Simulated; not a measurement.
# BiBa2Sb2P4N2, BLYP: a self-consistent calculation at fixed positions

Program: an electronic-structure code (development build), plane waves with its own PAW datasets. The cell is a stack of two films. It was generated, and needn't be a real material.

## Input

Lengths are in Å, energies in eV and positions fractional. Keys for the starting density, mixing and convergence are left out.

```yaml
crystal:
  lattice:
    - [6.011251, 0.065403, 0.048669]
    - [1.631382, -4.113467, -0.01473]
    - [0.087724, 0.073736, 11.006834]
  atoms:
    - { symbol: Bi, position: [0.070523, 0.167021, 0.321101] }
    - { symbol: Ba, position: [0.412421, 0.501238, 0.141789] }
    - { symbol: Ba, position: [0.714841, 0.843431, 0.494545] }
    - { symbol: Sb, position: [0.836124, 0.785249, 0.129045] }
    - { symbol: Sb, position: [0.289548, 0.56461, 0.501974] }
    - { symbol: P, position: [0.91008, 0.202756, 0.804002] }
    - { symbol: P, position: [0.319885, 0.498864, 0.725716] }
    - { symbol: P, position: [0.552944, 0.872429, 0.864366] }
    - { symbol: P, position: [0.134758, 0.584315, 0.942475] }
    - { symbol: "N", position: [0.520372, 0.40304, 0.873683] }
    - { symbol: "N", position: [0.925802, 0.682445, 0.79966] }
kpoints:
  mp_grid: { grid: [3, 4, 2], shift: [0.0, 0.0, 0.5] }
magnetization:
  spin_polarized: false
scf:
  occupations: { method: gaussian, width: 0.0154 }
  lower_state_search: "off"
hamiltonian:
  pseudopotentials: { kind: paw }
  xc: blyp
basis:
  ecutwfc: 420
```

## Result

- Free energy: -41168.4169 eV per cell, -3742.5834 eV per atom (its zero depends on the PAW datasets)
- Energy extrapolated to zero smearing: -41168.4161 eV per cell
- Valence electrons: 95
- k-points at the start of the run: 12
- Spin: not polarised

Electrons near each atom are the smooth valence density's integral over a sphere (radii in Å: Bi 1.40, Ba 1.40, Sb 1.40, P 1.39, N 1.02). The spheres may overlap, only waves up to 11 Å⁻¹ are summed, and the values aren't ionic charges.

| Atom | Electrons |
|---|---|
| Bi 1 | 12.91 |
| Ba 2 | 7.49 |
| Ba 3 | 7.42 |
| Sb 4 | 13.19 |
| Sb 5 | 13.28 |
| P 6 | 4.09 |
| P 7 | 4.44 |
| P 8 | 4.14 |
| P 9 | 4.54 |
| N 10 | 4.68 |
| N 11 | 4.68 |

Long-wave Fourier components of the smooth valence density, as its integral over the cell times exp(-iG·r), in electrons:

| h k l | d, Å | Re | Im |
|---|---|---|---|
| 0 0 1 | 11.005 | -0.82 | -8.22 |
| 1 0 0 | 5.611 | 7.04 | -4.01 |
| 0 0 2 | 5.503 | 2.08 | 4.51 |
| 1 0 1 | 5.040 | -0.01 | 3.60 |
| 1 0 -1 | 4.959 | 0.02 | 22.5 |
| 0 1 0 | 4.131 | -12.4 | 12.7 |
| 1 1 0 | 4.102 | -0.07 | 17.3 |
| 1 0 2 | 3.968 | -4.08 | -0.17 |
| 1 0 -2 | 3.890 | -17.2 | -8.82 |
| 0 1 -1 | 3.884 | 1.80 | 11.3 |
| 0 1 1 | 3.850 | -0.96 | -3.81 |
| 1 1 1 | 3.846 | -10.9 | 5.84 |
| 1 1 -1 | 3.842 | 1.14 | 1.01 |
| 0 0 3 | 3.668 | -25.2 | -6.41 |

This state isn't known to be the ground state.
